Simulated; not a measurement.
# P2ZrH2O6, r2SCAN: a self-consistent calculation at fixed positions

Program: an electronic-structure code (development build), plane waves with its own PAW datasets. The cell is a slab in vacuum. It was generated, and needn't be a real material.

## Input

Lengths are in Å, energies in eV and positions fractional. Keys for the starting density, mixing and convergence are left out.

```yaml
crystal:
  lattice:
    - [5.441282, 0.0, 0.0]
    - [-2.717438, -4.71467, 0.0]
    - [0.0, 0.0, 18.010192]
  atoms:
    - { symbol: P, position: [0.702438, 0.351651, 0.13332] }
    - { symbol: P, position: [0.321293, 0.650007, 0.254154] }
    - { symbol: Zr, position: [0.97811, 0.98013, 0.034828] }
    - { symbol: H, position: [0.651301, 0.330944, 0.198326] }
    - { symbol: H, position: [0.337922, 0.693177, 0.177131] }
    - { symbol: O, position: [0.812314, 0.168388, 0.094643] }
    - { symbol: O, position: [0.369686, 0.192079, 0.095231] }
    - { symbol: O, position: [0.762804, 0.597665, 0.099111] }
    - { symbol: O, position: [0.187389, 0.808276, 0.26964] }
    - { symbol: O, position: [0.647412, 0.825585, 0.279981] }
    - { symbol: O, position: [0.172759, 0.368983, 0.280831] }
kpoints:
  mp_grid: { grid: [4, 4, 1], shift: [0.0, 0.0, 0.0] }
magnetization:
  spin_polarized: false
scf:
  occupations: { method: fermi_dirac }
  lower_state_search: "off"
hamiltonian:
  pseudopotentials: { kind: paw }
  xc: r2scan
basis:
  ecutwfc: 500
```

## Result

- Free energy: -9150.0544 eV per cell, -831.8231 eV per atom (its zero depends on the PAW datasets)
- Energy extrapolated to zero smearing: -9149.9207 eV per cell
- Valence electrons: 60
- k-points at the start of the run: 10
- Spin: not polarised

Electrons near each atom are the smooth valence density's integral over a sphere (radii in Å: P 1.39, Zr 1.40, H 0.66, O 0.95). The spheres may overlap, only waves up to 11 Å⁻¹ are summed, and the values aren't ionic charges.

| Atom | Electrons |
|---|---|
| P 1 | 8.93 |
| P 2 | 9.86 |
| Zr 3 | 9.90 |
| H 4 | 0.92 |
| H 5 | 0.81 |
| O 6 | 5.93 |
| O 7 | 5.75 |
| O 8 | 6.14 |
| O 9 | 5.90 |
| O 10 | 5.60 |
| O 11 | 5.89 |

Long-wave Fourier components of the smooth valence density, as its integral over the cell times exp(-iG·r), in electrons:

| h k l | d, Å | Re | Im |
|---|---|---|---|
| 0 0 1 | 18.010 | 26.6 | -40.7 |
| 0 0 2 | 9.005 | -7.05 | -20.3 |
| 0 0 3 | 6.003 | 7.17 | -5.24 |
| 0 1 0 | 4.715 | 5.20 | 0.34 |
| 1 0 0 | 4.714 | 5.45 | 1.95 |
| 1 -1 0 | 4.712 | 6.55 | 1.33 |
| 0 1 1 | 4.561 | 10.0 | -5.86 |
| 0 1 -1 | 4.561 | 3.70 | -7.83 |
| 1 0 1 | 4.561 | 3.60 | 8.92 |
| 1 0 -1 | 4.561 | 8.13 | 8.52 |
| 1 -1 1 | 4.558 | 11.5 | -6.80 |
| 1 -1 -1 | 4.558 | 3.97 | -7.32 |
| 0 0 4 | 4.503 | 5.37 | -24.8 |
| 0 1 2 | 4.177 | -0.21 | -10.6 |

This state isn't known to be the ground state.
